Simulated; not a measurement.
# F6NaYCs2, PBE: a self-consistent calculation at fixed positions

Program: an electronic-structure code (development build), plane waves with its own PAW datasets. The cell is a known structure type with other elements put in, then strained and with its atoms displaced. It was generated, and needn't be a real material.

## Input

Lengths are in Å, energies in eV and positions fractional. Keys for the starting density, mixing and convergence are left out.

```yaml
crystal:
  lattice:
    - [0.055495, 4.298402, 4.338368]
    - [4.469587, -0.041098, 4.434962]
    - [4.389919, 4.315327, 0.03857]
  atoms:
    - { symbol: F, position: [0.755102, 0.25209, 0.232572] }
    - { symbol: F, position: [0.246727, 0.751463, 0.249486] }
    - { symbol: F, position: [0.245117, 0.751262, 0.759294] }
    - { symbol: F, position: [0.73649, 0.244744, 0.768772] }
    - { symbol: F, position: [0.241369, 0.233021, 0.759618] }
    - { symbol: F, position: [0.756901, 0.753999, 0.242906] }
    - { symbol: Na, position: [0.500222, 0.495413, 0.504975] }
    - { symbol: "Y", position: [0.998158, 0.996304, 0.004893] }
    - { symbol: Cs, position: [0.240757, 0.25183, 0.260561] }
    - { symbol: Cs, position: [0.749828, 0.753204, 0.743949] }
kpoints:
  mp_grid: { grid: [4, 4, 4], shift: [0.5, 0.5, 0.0] }
magnetization:
  spin_polarized: false
scf:
  occupations: { method: fermi_dirac }
  lower_state_search: "off"
hamiltonian:
  pseudopotentials: { kind: paw }
  xc: pbe
basis:
  ecutwfc: 420
```

## Result

- Free energy: -21542.8610 eV per cell, -2154.2861 eV per atom (its zero depends on the PAW datasets)
- Energy extrapolated to zero smearing: -21542.8610 eV per cell
- Valence electrons: 80
- k-points at the start of the run: 32
- Spin: not polarised

Electrons near each atom are the smooth valence density's integral over a sphere (radii in Å: F 0.96, Na 1.40, Y 1.40, Cs 1.40). The spheres may overlap, only waves up to 11 Å⁻¹ are summed, and the values aren't ionic charges.

| Atom | Electrons |
|---|---|
| F 1 | 6.74 |
| F 2 | 6.74 |
| F 3 | 6.73 |
| F 4 | 6.74 |
| F 5 | 6.74 |
| F 6 | 6.74 |
| Na 7 | 8.57 |
| Y 8 | 9.29 |
| Cs 9 | 6.73 |
| Cs 10 | 6.73 |

Long-wave Fourier components of the smooth valence density, as its integral over the cell times exp(-iG·r), in electrons:

| h k l | d, Å | Re | Im |
|---|---|---|---|
| 0 1 0 | 5.124 | 1.30 | 0.00 |
| 1 1 1 | 5.059 | 1.90 | 0.12 |
| 0 0 1 | 5.002 | 2.05 | -0.01 |
| 1 0 0 | 4.976 | 1.02 | 0.09 |
| 0 1 1 | 4.400 | 17.2 | -0.12 |
| 1 1 0 | 4.365 | 17.3 | 0.41 |
| 1 0 1 | 4.327 | 17.2 | -0.20 |
| 1 2 1 | 3.148 | 7.73 | -0.50 |
| 0 1 -1 | 3.094 | 7.42 | -1.04 |
| 1 -1 0 | 3.093 | 7.33 | -0.95 |
| 1 1 2 | 3.077 | 7.39 | -0.01 |
| 2 1 1 | 3.053 | 7.25 | -0.78 |
| 1 0 -1 | 3.053 | 7.15 | 2.07 |
| 0 2 1 | 2.677 | -1.70 | -0.04 |

This state isn't known to be the ground state.
